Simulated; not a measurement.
# Ga2Au4Se4, a composed functional: a self-consistent calculation at fixed positions

Program: an electronic-structure code (development build), plane waves with its own PAW datasets. The cell is a known structure type with other elements put in, at an estimated volume. It was generated, and needn't be a real material.

## Input

Lengths are in Å, energies in eV and positions fractional. Keys for the starting density, mixing and convergence are left out.

```yaml
crystal:
  lattice:
    - [0.0, 6.103701, 0.0]
    - [6.103701, 0.0, 0.0]
    - [3.05185, 3.05185, -6.107407]
  atoms:
    - { symbol: Ga, position: [0.375, 0.625, 0.75] }
    - { symbol: Ga, position: [0.625, 0.375, 0.25] }
    - { symbol: Au, position: [0.0, 0.5, 0.5] }
    - { symbol: Au, position: [0.5, 0.0, 0.0] }
    - { symbol: Au, position: [0.0, 0.0, 0.5] }
    - { symbol: Au, position: [0.0, 0.0, 0.0] }
    - { symbol: Se, position: [0.1303, 0.3803, 0.2394] }
    - { symbol: Se, position: [0.3803, 0.1303, 0.7394] }
    - { symbol: Se, position: [0.8697, 0.6197, 0.7606] }
    - { symbol: Se, position: [0.6197, 0.8697, 0.2606] }
kpoints:
  mp_grid: { grid: [2, 2, 2], shift: [0, 0, 0] }
magnetization:
  spin_polarized: false
scf:
  occupations: { method: fermi_dirac }
hamiltonian:
  pseudopotentials: { kind: paw }
  xc: { preset: r2scan0, exx: 0.222 }
basis:
  ecutwfc: 500
```

## Result

The hybrid ran on the mesh above. Its free energy and density were then corrected to a 4×4×3 mesh, by adding the change that an r2SCAN run showed between the two meshes.

- Free energy: -82129.1215 eV per cell, -8212.9122 eV per atom (its zero depends on the PAW datasets)
- Valence electrons: 166
- k-points at the start of the run: 4
- Spin: not polarised

Electrons near each atom are the smooth valence density's integral over a sphere (radii in Å: Ga 1.40, Au 1.40, Se 1.40). The spheres may overlap, only waves up to 11 Å⁻¹ are summed, and the values aren't ionic charges.

| Atom | Electrons |
|---|---|
| Ga 1 | 11.45 |
| Ga 2 | 11.45 |
| Au 3 | 18.32 |
| Au 4 | 18.32 |
| Au 5 | 18.32 |
| Au 6 | 18.32 |
| Se 7 | 15.57 |
| Se 8 | 15.57 |
| Se 9 | 15.57 |
| Se 10 | 15.57 |

Long-wave Fourier components of the smooth valence density, as its integral over the cell times exp(-iG·r), in electrons:

| h k l | d, Å | Re | Im |
|---|---|---|---|
| 0 1 1 | 5.460 | 15.3 | 0.00 |
| 1 0 1 | 5.460 | -15.3 | 0.00 |
| 0 1 0 | 5.460 | 15.3 | 0.00 |
| 1 0 0 | 5.460 | 15.3 | 0.00 |
| 1 1 0 | 3.525 | -28.1 | 0.00 |
| 1 1 2 | 3.525 | 28.1 | 0.00 |
| 1 -1 1 | 3.525 | 28.1 | 0.00 |
| 1 -1 -1 | 3.525 | -28.1 | 0.00 |
| 0 1 -1 | 3.387 | 35.9 | 0.00 |
| 1 0 -1 | 3.387 | -35.9 | 0.00 |
| 0 1 2 | 3.387 | 35.9 | 0.00 |
| 1 0 2 | 3.387 | 35.9 | 0.00 |
| 0 0 2 | 3.054 | -14.1 | 0.00 |
| 0 2 1 | 3.052 | 62.0 | 0.00 |

This state isn't known to be the ground state.
